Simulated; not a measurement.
# Mn10Si6, PBE: a self-consistent calculation at fixed positions

Program: an electronic-structure code (development build), plane waves with its own PAW datasets. The cell matches entry 9013430 of the Crystallography Open Database, at 1.048 times its volume per atom.

## Input

Lengths are in Å, energies in eV and positions fractional. Keys for the starting density, mixing and convergence are left out.

```yaml
crystal:
  lattice:
    - [3.502884, 6.06717, 0.0]
    - [-3.502884, 6.06717, 0.0]
    - [0.0, 0.0, 4.883245]
  atoms:
    - { symbol: Mn, position: [0.33333, 0.33334, 0.0] }
    - { symbol: Mn, position: [0.66666, 0.66667, 0.5] }
    - { symbol: Mn, position: [0.66667, 0.66666, 0.0] }
    - { symbol: Mn, position: [0.33334, 0.33333, 0.5] }
    - { symbol: Mn, position: [0.23459, 0.76541, 0.25] }
    - { symbol: Mn, position: [0.23459, 0.0, 0.75] }
    - { symbol: Mn, position: [0.0, 0.23459, 0.25] }
    - { symbol: Mn, position: [0.76541, 0.23459, 0.75] }
    - { symbol: Mn, position: [0.76541, 0.0, 0.25] }
    - { symbol: Mn, position: [0.0, 0.76541, 0.75] }
    - { symbol: Si, position: [0.59779, 0.40221, 0.25] }
    - { symbol: Si, position: [0.59779, 0.0, 0.75] }
    - { symbol: Si, position: [0.0, 0.59779, 0.25] }
    - { symbol: Si, position: [0.40221, 0.59779, 0.75] }
    - { symbol: Si, position: [0.40221, 0.0, 0.25] }
    - { symbol: Si, position: [0.0, 0.40221, 0.75] }
kpoints:
  mp_grid: { grid: [3, 3, 4], shift: [0.0, 0.0, 0.0] }
magnetization:
  spin_polarized: false
scf:
  occupations: { method: fermi_dirac }
  lower_state_search: "off"
hamiltonian:
  pseudopotentials: { kind: paw }
  xc: pbe
basis:
  ecutwfc: 420
```

## Result

- Free energy: -42806.1271 eV per cell, -2675.3829 eV per atom (its zero depends on the PAW datasets)
- Energy extrapolated to zero smearing: -42805.7105 eV per cell
- Valence electrons: 174
- k-points at the start of the run: 9
- Spin: not polarised

Electrons near each atom are the smooth valence density's integral over a sphere (radii in Å: Mn 1.40, Si 1.40). The spheres may overlap, only waves up to 11 Å⁻¹ are summed, and the values aren't ionic charges.

| Atom | Electrons |
|---|---|
| Mn 1 | 15.03 |
| Mn 2 | 15.03 |
| Mn 3 | 15.03 |
| Mn 4 | 15.03 |
| Mn 5 | 14.51 |
| Mn 6 | 14.51 |
| Mn 7 | 14.51 |
| Mn 8 | 14.51 |
| Mn 9 | 14.51 |
| Mn 10 | 14.51 |
| Si 11 | 3.78 |
| Si 12 | 3.78 |
| Si 13 | 3.78 |
| Si 14 | 3.78 |
| Si 15 | 3.78 |
| Si 16 | 3.78 |

Long-wave Fourier components of the smooth valence density, as its integral over the cell times exp(-iG·r), in electrons:

| h k l | d, Å | Re | Im |
|---|---|---|---|
| 0 1 0 | 6.067 | 1.54 | 0.00 |
| 1 0 0 | 6.067 | 1.54 | 0.00 |
| 1 1 0 | 6.067 | 1.54 | 0.00 |
| 1 2 0 | 3.503 | 23.6 | 0.00 |
| 1 -1 0 | 3.503 | 23.6 | 0.00 |
| 2 1 0 | 3.503 | 23.6 | 0.00 |
| 0 2 0 | 3.034 | -37.5 | 0.00 |
| 2 0 0 | 3.034 | -37.5 | 0.00 |
| 2 2 0 | 3.034 | -37.5 | 0.00 |
| 1 2 1 | 2.846 | 32.3 | 0.00 |
| 1 2 -1 | 2.846 | -32.3 | 0.00 |
| 1 -1 1 | 2.846 | 32.3 | 0.00 |
| 1 -1 -1 | 2.846 | -32.3 | 0.00 |
| 2 1 1 | 2.846 | -32.3 | 0.00 |

This state isn't known to be the ground state.
